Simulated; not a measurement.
# I2O2Br2, BLYP: a self-consistent calculation at fixed positions

Program: an electronic-structure code (development build), plane waves with its own PAW datasets. The cell is a known structure type with other elements put in, then strained and with its atoms displaced. It was generated, and needn't be a real material.

## Input

Lengths are in Å, energies in eV and positions fractional. Keys for the starting density, mixing and convergence are left out.

```yaml
crystal:
  lattice:
    - [4.150191, 0.002936, 0.009845]
    - [0.002545, 3.592414, -0.005408]
    - [0.019568, -0.012404, 8.249208]
  atoms:
    - { symbol: I, position: [0.993715, 0.497827, 0.13382] }
    - { symbol: I, position: [0.492229, 0.002647, 0.875906] }
    - { symbol: O, position: [0.040546, 0.988059, 0.973417] }
    - { symbol: O, position: [0.47926, 0.518041, 0.033724] }
    - { symbol: Br, position: [0.994445, 0.990282, 0.339968] }
    - { symbol: Br, position: [0.506989, 0.519887, 0.657872] }
kpoints:
  mp_grid: { grid: [4, 5, 3], shift: [0.0, 0.5, 0.5] }
magnetization:
  spin_polarized: false
scf:
  occupations: { method: fermi_dirac, width: 0.0191 }
  lower_state_search: "off"
hamiltonian:
  pseudopotentials: { kind: paw }
  xc: blyp
basis:
  ecutwfc: 420
```

## Result

- Free energy: -21776.6500 eV per cell, -3629.4417 eV per atom (its zero depends on the PAW datasets)
- Energy extrapolated to zero smearing: -21776.6448 eV per cell
- Valence electrons: 60
- k-points at the start of the run: 31
- Spin: not polarised

Electrons near each atom are the smooth valence density's integral over a sphere (radii in Å: I 1.40, O 0.95, Br 1.40). The spheres may overlap, only waves up to 11 Å⁻¹ are summed, and the values aren't ionic charges.

| Atom | Electrons |
|---|---|
| I 1 | 15.28 |
| I 2 | 15.29 |
| O 3 | 5.72 |
| O 4 | 5.69 |
| Br 5 | 6.29 |
| Br 6 | 6.23 |

Long-wave Fourier components of the smooth valence density, as its integral over the cell times exp(-iG·r), in electrons:

| h k l | d, Å | Re | Im |
|---|---|---|---|
| 0 0 1 | 8.249 | 26.0 | -0.94 |
| 1 0 0 | 4.150 | -0.12 | -1.72 |
| 0 0 2 | 4.125 | 4.62 | -0.44 |
| 1 0 1 | 3.715 | 0.28 | -23.7 |
| 1 0 -1 | 3.700 | -1.31 | 19.4 |
| 0 1 0 | 3.592 | 0.02 | 1.25 |
| 0 1 -1 | 3.297 | 0.66 | -11.5 |
| 0 1 1 | 3.290 | 0.46 | 12.1 |
| 1 0 2 | 2.933 | -0.22 | -13.0 |
| 1 0 -2 | 2.919 | -2.20 | 9.79 |
| 0 0 3 | 2.750 | -2.20 | 0.92 |
| 1 1 0 | 2.718 | -5.53 | -1.62 |
| 1 -1 0 | 2.714 | -5.73 | -1.05 |
| 0 1 -2 | 2.713 | 0.94 | -25.1 |

This state isn't known to be the ground state.
